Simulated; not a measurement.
# Ca2Cl4O8Se, a composed functional: a self-consistent calculation at fixed positions

Program: an electronic-structure code (development build), plane waves with its own PAW datasets. The cell is a crystal's, with a point defect. It was generated, and needn't be a real material.

## Input

Lengths are in Å, energies in eV and positions fractional. Keys for the starting density, mixing and convergence are left out.

```yaml
crystal:
  lattice:
    - [5.600657, 0.018274, -0.134045]
    - [2.780283, -6.625751, -0.004353]
    - [0.133977, 0.057103, -6.001222]
  atoms:
    - { symbol: Ca, position: [0.244666, 0.499904, 0.753625] }
    - { symbol: Ca, position: [0.750552, 0.496339, 0.260151] }
    - { symbol: Cl, position: [0.576295, 0.84503, 0.737318] }
    - { symbol: Cl, position: [0.901698, 0.162186, 0.752861] }
    - { symbol: Cl, position: [0.416544, 0.152383, 0.246868] }
    - { symbol: Cl, position: [0.11423, 0.81484, 0.243239] }
    - { symbol: O, position: [0.498253, 0.711921, 0.917662] }
    - { symbol: O, position: [0.04097, 0.2781, 0.923309] }
    - { symbol: O, position: [0.691743, 0.295414, 0.574757] }
    - { symbol: O, position: [0.808293, 0.699692, 0.59611] }
    - { symbol: O, position: [0.509618, 0.295587, 0.074272] }
    - { symbol: O, position: [0.977592, 0.708403, 0.096231] }
    - { symbol: O, position: [0.33345, 0.679131, 0.391487] }
    - { symbol: O, position: [0.184223, 0.298962, 0.41679] }
    - { symbol: Se, position: [0.277865, 0.974357, 0.539028] }
kpoints:
  mp_grid: { grid: [4, 3, 3], shift: [0.0, 0.0, 0.5] }
magnetization:
  spin_polarized: false
scf:
  occupations: { method: fermi_dirac, width: 0.086 }
  lower_state_search: "off"
hamiltonian:
  pseudopotentials: { kind: paw }
  xc: { exchange: { rpw86: 0.2, slater: 0.8 }, correlation: lyp }
total_charge: -1
basis:
  ecutwfc: 420
```

## Result

- Free energy: -17482.5248 eV per cell, -1165.5017 eV per atom (its zero depends on the PAW datasets)
- Energy extrapolated to zero smearing: -17482.4713 eV per cell
- Valence electrons: 113
- k-points at the start of the run: 19
- Spin: not polarised

Electrons near each atom are the smooth valence density's integral over a sphere (radii in Å: Ca 1.40, Cl 1.28, O 0.95, Se 1.40). The spheres may overlap, only waves up to 11 Å⁻¹ are summed, and the values aren't ionic charges.

| Atom | Electrons |
|---|---|
| Ca 1 | 8.41 |
| Ca 2 | 8.48 |
| Cl 3 | 7.81 |
| Cl 4 | 6.98 |
| Cl 5 | 7.04 |
| Cl 6 | 7.54 |
| O 7 | 5.71 |
| O 8 | 5.59 |
| O 9 | 5.67 |
| O 10 | 5.82 |
| O 11 | 5.64 |
| O 12 | 5.75 |
| O 13 | 5.85 |
| O 14 | 5.71 |
| Se 15 | 15.69 |

Long-wave Fourier components of the smooth valence density, as its integral over the cell times exp(-iG·r), in electrons:

| h k l | d, Å | Re | Im |
|---|---|---|---|
| 0 1 0 | 6.634 | -3.34 | 2.04 |
| 0 0 1 | 5.995 | -13.5 | 2.53 |
| 1 0 0 | 5.167 | -3.85 | -14.1 |
| 1 1 0 | 5.146 | -1.32 | -14.2 |
| 0 1 -1 | 4.490 | -11.4 | -6.52 |
| 0 1 1 | 4.407 | -10.4 | 2.95 |
| 1 0 1 | 4.014 | 0.73 | 9.96 |
| 1 1 1 | 3.974 | 5.35 | 11.4 |
| 1 1 -1 | 3.839 | -5.51 | 14.1 |
| 1 0 -1 | 3.821 | 3.99 | 9.99 |
| 1 -1 0 | 3.479 | -3.82 | -10.0 |
| 1 2 0 | 3.460 | 0.94 | -12.6 |
| 0 2 0 | 3.317 | -14.5 | 1.77 |
| 1 -1 1 | 3.068 | -19.6 | 10.3 |

This state isn't known to be the ground state.
